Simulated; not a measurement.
# O4C4H2Li2, PBE: a self-consistent calculation at fixed positions

Program: an electronic-structure code (development build), plane waves with its own PAW datasets. The cell is strained, with displaced atoms. It was generated, and needn't be a real material.

## Input

Lengths are in Å, energies in eV and positions fractional. Keys for the starting density, mixing and convergence are left out.

```yaml
crystal:
  lattice:
    - [3.317488, 0.027244, -0.013765]
    - [1.000787, 4.835092, 0.040021]
    - [0.421411, 1.722778, 7.239709]
  atoms:
    - { symbol: O, position: [0.886532, 0.821547, 0.723313] }
    - { symbol: O, position: [0.117898, 0.179138, 0.283628] }
    - { symbol: O, position: [0.590812, 0.286512, 0.644258] }
    - { symbol: O, position: [0.362779, 0.727193, 0.342765] }
    - { symbol: C, position: [0.819132, 0.043007, 0.755952] }
    - { symbol: C, position: [0.215132, 0.944591, 0.251498] }
    - { symbol: C, position: [0.920575, 0.094858, 0.927205] }
    - { symbol: C, position: [0.074409, 0.864119, 0.079369] }
    - { symbol: H, position: [0.852358, 0.315869, 0.953415] }
    - { symbol: H, position: [0.14375, 0.658166, 0.064495] }
    - { symbol: Li, position: [0.438738, 0.680815, 0.614621] }
    - { symbol: Li, position: [0.55909, 0.322454, 0.375853] }
kpoints:
  mp_grid: { grid: [6, 4, 3], shift: [0.5, 0.5, 0.5] }
magnetization:
  spin_polarized: false
scf:
  occupations: { method: fermi_dirac }
  lower_state_search: "off"
hamiltonian:
  pseudopotentials: { kind: paw }
  xc: pbe
basis:
  ecutwfc: 420
```

## Result

- Free energy: -3715.1046 eV per cell, -309.5920 eV per atom (its zero depends on the PAW datasets)
- Energy extrapolated to zero smearing: -3715.1046 eV per cell
- Valence electrons: 48
- k-points at the start of the run: 36
- Spin: not polarised

Electrons near each atom are the smooth valence density's integral over a sphere (radii in Å: O 0.95, C 1.06, H 0.66, Li 1.40). The spheres may overlap, only waves up to 11 Å⁻¹ are summed, and the values aren't ionic charges.

| Atom | Electrons |
|---|---|
| O 1 | 6.17 |
| O 2 | 6.07 |
| O 3 | 5.84 |
| O 4 | 6.21 |
| C 5 | 5.84 |
| C 6 | 6.35 |
| C 7 | 4.55 |
| C 8 | 4.49 |
| H 9 | 0.82 |
| H 10 | 0.95 |
| Li 11 | 3.47 |
| Li 12 | 3.53 |

Long-wave Fourier components of the smooth valence density, as its integral over the cell times exp(-iG·r), in electrons:

| h k l | d, Å | Re | Im |
|---|---|---|---|
| 0 0 1 | 7.225 | -4.49 | -0.54 |
| 0 1 0 | 4.686 | 10.2 | 0.74 |
| 0 1 1 | 4.449 | 5.77 | 0.89 |
| 0 0 2 | 3.613 | -12.7 | 0.10 |
| 0 1 -1 | 3.561 | 4.49 | 0.73 |
| 0 1 2 | 3.265 | -4.41 | 0.36 |
| 1 0 0 | 3.243 | 3.18 | -1.28 |
| 1 1 0 | 2.965 | 14.7 | 1.28 |
| 1 0 1 | 2.962 | -5.17 | 0.67 |
| 1 0 -1 | 2.956 | 24.5 | 0.82 |
| 1 1 1 | 2.905 | -14.5 | -0.05 |
| 1 1 -1 | 2.605 | 11.0 | 0.64 |
| 0 1 -2 | 2.578 | -5.82 | -1.60 |
| 1 1 2 | 2.488 | 6.92 | 0.62 |

This state isn't known to be the ground state.
